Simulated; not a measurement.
# O2Sm2Te, PBE: a self-consistent calculation at fixed positions

Program: an electronic-structure code (development build), plane waves with its own PAW datasets. The cell matches entry 1522149 of the Crystallography Open Database, at 1.041 times its volume per atom.

## Input

Lengths are in Å, energies in eV and positions fractional. Keys for the starting density, mixing and convergence are left out.

```yaml
crystal:
  lattice:
    - [0.0, 4.05184, 0.0]
    - [4.05184, 0.0, 0.0]
    - [2.02592, 2.02592, -6.41223]
  atoms:
    - { symbol: O, position: [0.25, 0.75, 0.5] }
    - { symbol: O, position: [0.75, 0.25, 0.5] }
    - { symbol: Sm, position: [0.33996, 0.33996, 0.32008] }
    - { symbol: Sm, position: [0.66004, 0.66004, 0.67992] }
    - { symbol: Te, position: [0.0, 0.0, 0.0] }
kpoints:
  mp_grid: { grid: [5, 5, 3], shift: [0.5, 0.5, 0.0] }
magnetization:
  spin_polarized: false
scf:
  occupations: { method: fermi_dirac }
  lower_state_search: "off"
hamiltonian:
  pseudopotentials: { kind: paw }
  xc: pbe
basis:
  ecutwfc: 420
```

## Result

- Free energy: -24603.8727 eV per cell, -4920.7745 eV per atom (its zero depends on the PAW datasets)
- Energy extrapolated to zero smearing: -24603.1157 eV per cell
- Valence electrons: 60
- k-points at the start of the run: 24
- Spin: not polarised

Electrons near each atom are the smooth valence density's integral over a sphere (radii in Å: O 0.95, Sm 1.40, Te 1.40). The spheres may overlap, only waves up to 11 Å⁻¹ are summed, and the values aren't ionic charges.

| Atom | Electrons |
|---|---|
| O 1 | 5.67 |
| O 2 | 5.67 |
| Sm 3 | 13.71 |
| Sm 4 | 13.71 |
| Te 5 | 14.14 |

Long-wave Fourier components of the smooth valence density, as its integral over the cell times exp(-iG·r), in electrons:

| h k l | d, Å | Re | Im |
|---|---|---|---|
| 0 0 1 | 6.412 | -8.92 | 0.00 |
| 0 1 0 | 3.864 | 0.06 | 0.00 |
| 0 1 1 | 3.864 | 0.06 | 0.00 |
| 1 0 0 | 3.864 | 0.06 | 0.00 |
| 1 0 1 | 3.864 | 0.06 | 0.00 |
| 0 0 2 | 3.206 | 7.66 | 0.00 |
| 0 1 2 | 2.941 | 26.1 | 0.00 |
| 0 1 -1 | 2.941 | 26.1 | 0.00 |
| 1 0 2 | 2.941 | 26.1 | 0.00 |
| 1 0 -1 | 2.941 | 26.1 | 0.00 |
| 1 1 1 | 2.865 | 16.7 | 0.00 |
| 1 -1 0 | 2.865 | 16.7 | 0.00 |
| 1 1 0 | 2.616 | 9.99 | 0.00 |
| 1 1 2 | 2.616 | 9.99 | 0.00 |

This state isn't known to be the ground state.
